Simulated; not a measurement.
# Ir4Lu4H4, PBE: a self-consistent calculation at fixed positions

Program: an electronic-structure code (development build), plane waves with its own PAW datasets. The cell is a known structure type with other elements put in, then strained and with its atoms displaced. It was generated, and needn't be a real material.

## Input

Lengths are in Å, energies in eV and positions fractional. Keys for the starting density, mixing and convergence are left out.

```yaml
crystal:
  lattice:
    - [6.393782, -0.101326, 0.036754]
    - [-0.063008, 3.873132, 0.036752]
    - [0.041105, 0.066098, 6.980262]
  atoms:
    - { symbol: Ir, position: [0.335195, 0.247714, 0.442837] }
    - { symbol: Ir, position: [0.176395, 0.725472, 0.919273] }
    - { symbol: Ir, position: [0.826076, 0.331321, 0.029832] }
    - { symbol: Ir, position: [0.640599, 0.787219, 0.581229] }
    - { symbol: Lu, position: [0.00012, 0.224694, 0.727183] }
    - { symbol: Lu, position: [0.528302, 0.676875, 0.217357] }
    - { symbol: Lu, position: [0.500609, 0.274784, 0.826733] }
    - { symbol: Lu, position: [0.999326, 0.805461, 0.311555] }
    - { symbol: H, position: [0.211165, 0.22828, 0.119387] }
    - { symbol: H, position: [0.287704, 0.778395, 0.626848] }
    - { symbol: H, position: [0.712353, 0.204018, 0.419978] }
    - { symbol: H, position: [0.781145, 0.714824, 0.912129] }
kpoints:
  mp_grid: { grid: [3, 5, 3], shift: [0.5, 0.5, 0.5] }
magnetization:
  spin_polarized: false
scf:
  occupations: { method: fermi_dirac }
  lower_state_search: "off"
hamiltonian:
  pseudopotentials: { kind: paw }
  xc: pbe
basis:
  ecutwfc: 420
```

## Result

- Free energy: -106735.0637 eV per cell, -8894.5886 eV per atom (its zero depends on the PAW datasets)
- Energy extrapolated to zero smearing: -106734.9814 eV per cell
- Valence electrons: 172
- k-points at the start of the run: 23
- Spin: not polarised

Electrons near each atom are the smooth valence density's integral over a sphere (radii in Å: Ir 1.40, Lu 1.40, H 0.66). The spheres may overlap, only waves up to 11 Å⁻¹ are summed, and the values aren't ionic charges.

| Atom | Electrons |
|---|---|
| Ir 1 | 16.03 |
| Ir 2 | 16.11 |
| Ir 3 | 16.36 |
| Ir 4 | 16.06 |
| Lu 5 | 23.36 |
| Lu 6 | 23.19 |
| Lu 7 | 23.28 |
| Lu 8 | 22.93 |
| H 9 | 0.51 |
| H 10 | 0.52 |
| H 11 | 0.55 |
| H 12 | 0.63 |

Long-wave Fourier components of the smooth valence density, as its integral over the cell times exp(-iG·r), in electrons:

| h k l | d, Å | Re | Im |
|---|---|---|---|
| 0 0 1 | 6.979 | 4.13 | 6.14 |
| 1 0 0 | 6.391 | -3.30 | 2.74 |
| 1 0 1 | 4.742 | 3.76 | 6.70 |
| 1 0 -1 | 4.685 | -1.36 | 0.80 |
| 0 1 0 | 3.871 | -6.57 | -1.73 |
| 0 0 2 | 3.490 | -27.1 | 18.9 |
| 0 1 1 | 3.413 | 32.9 | -4.02 |
| 1 -1 0 | 3.360 | 17.4 | -3.31 |
| 0 1 -1 | 3.358 | -63.4 | -11.5 |
| 1 1 0 | 3.265 | 12.4 | -2.74 |
| 2 0 0 | 3.196 | 47.9 | -7.29 |
| 1 0 2 | 3.078 | 18.6 | 2.89 |
| 1 0 -2 | 3.047 | -26.5 | -4.98 |
| 1 -1 -1 | 3.039 | -21.9 | 6.85 |

This state isn't known to be the ground state.
